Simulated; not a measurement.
# ZrBaO3, r2SCAN with spin-orbit coupling: a self-consistent calculation at fixed positions

Program: an electronic-structure code (development build), plane waves with its own PAW datasets. The cell is strained, with displaced atoms. It was generated, and needn't be a real material.

## Input

Lengths are in Å, energies in eV and positions fractional. Keys for the starting density, mixing and convergence are left out.

```yaml
crystal:
  lattice:
    - [4.23897, 0.039487, -0.065193]
    - [0.039487, 4.046593, -0.117299]
    - [-0.065193, -0.117299, 4.232954]
  atoms:
    - { symbol: Zr, position: [0.997136, 0.98769, 0.006518] }
    - { symbol: Ba, position: [0.49916, 0.509184, 0.5015] }
    - { symbol: O, position: [0.498672, 0.011709, 0.006014] }
    - { symbol: O, position: [0.010404, 0.498856, 0.007405] }
    - { symbol: O, position: [0.992418, 0.978373, 0.505972] }
kpoints:
  mp_grid: { grid: [4, 5, 4], shift: [0.0, 0.5, 0.0] }
magnetization:
  noncollinear: true
  spin_orbit: true
scf:
  occupations: { method: fermi_dirac }
hamiltonian:
  pseudopotentials: { kind: paw_fr }
  xc: r2scan
basis:
  ecutwfc: 500
```

## Result

- Free energy: -11856.6444 eV per cell, -2371.3289 eV per atom (its zero depends on the PAW datasets)
- Energy extrapolated to zero smearing: -11856.6444 eV per cell
- Valence electrons: 40
- k-points at the start of the run: 42
- Spin: spinor wavefunctions, with every site's spin moment under 0.01 μB

Electrons near each atom are the smooth valence density's integral over a sphere (radii in Å: Zr 1.40, Ba 1.40, O 0.95). The spheres may overlap, only waves up to 11 Å⁻¹ are summed, and the values aren't ionic charges.

| Atom | Electrons |
|---|---|
| Zr 1 | 10.49 |
| Ba 2 | 7.38 |
| O 3 | 5.76 |
| O 4 | 5.82 |
| O 5 | 5.76 |

Long-wave Fourier components of the smooth valence density, as its integral over the cell times exp(-iG·r), in electrons:

| h k l | d, Å | Re | Im |
|---|---|---|---|
| 1 0 0 | 4.237 | 7.71 | -0.03 |
| 0 0 1 | 4.226 | 7.72 | -0.52 |
| 0 1 0 | 4.041 | 7.59 | 1.19 |
| 1 0 -1 | 3.038 | 4.80 | -0.30 |
| 0 1 -1 | 3.006 | 4.71 | -0.68 |
| 1 1 0 | 2.951 | 4.42 | 1.78 |
| 1 0 1 | 2.948 | 4.49 | -0.56 |
| 1 -1 0 | 2.899 | 4.34 | -0.57 |
| 0 1 1 | 2.842 | 4.16 | -0.76 |
| 1 1 -1 | 2.493 | -9.50 | 0.02 |
| 1 -1 1 | 2.413 | -9.12 | 0.22 |
| 1 -1 -1 | 2.369 | -8.89 | -0.38 |
| 1 1 1 | 2.352 | -8.76 | 0.59 |
| 2 0 0 | 2.119 | 14.8 | 0.07 |

This state isn't known to be the ground state.
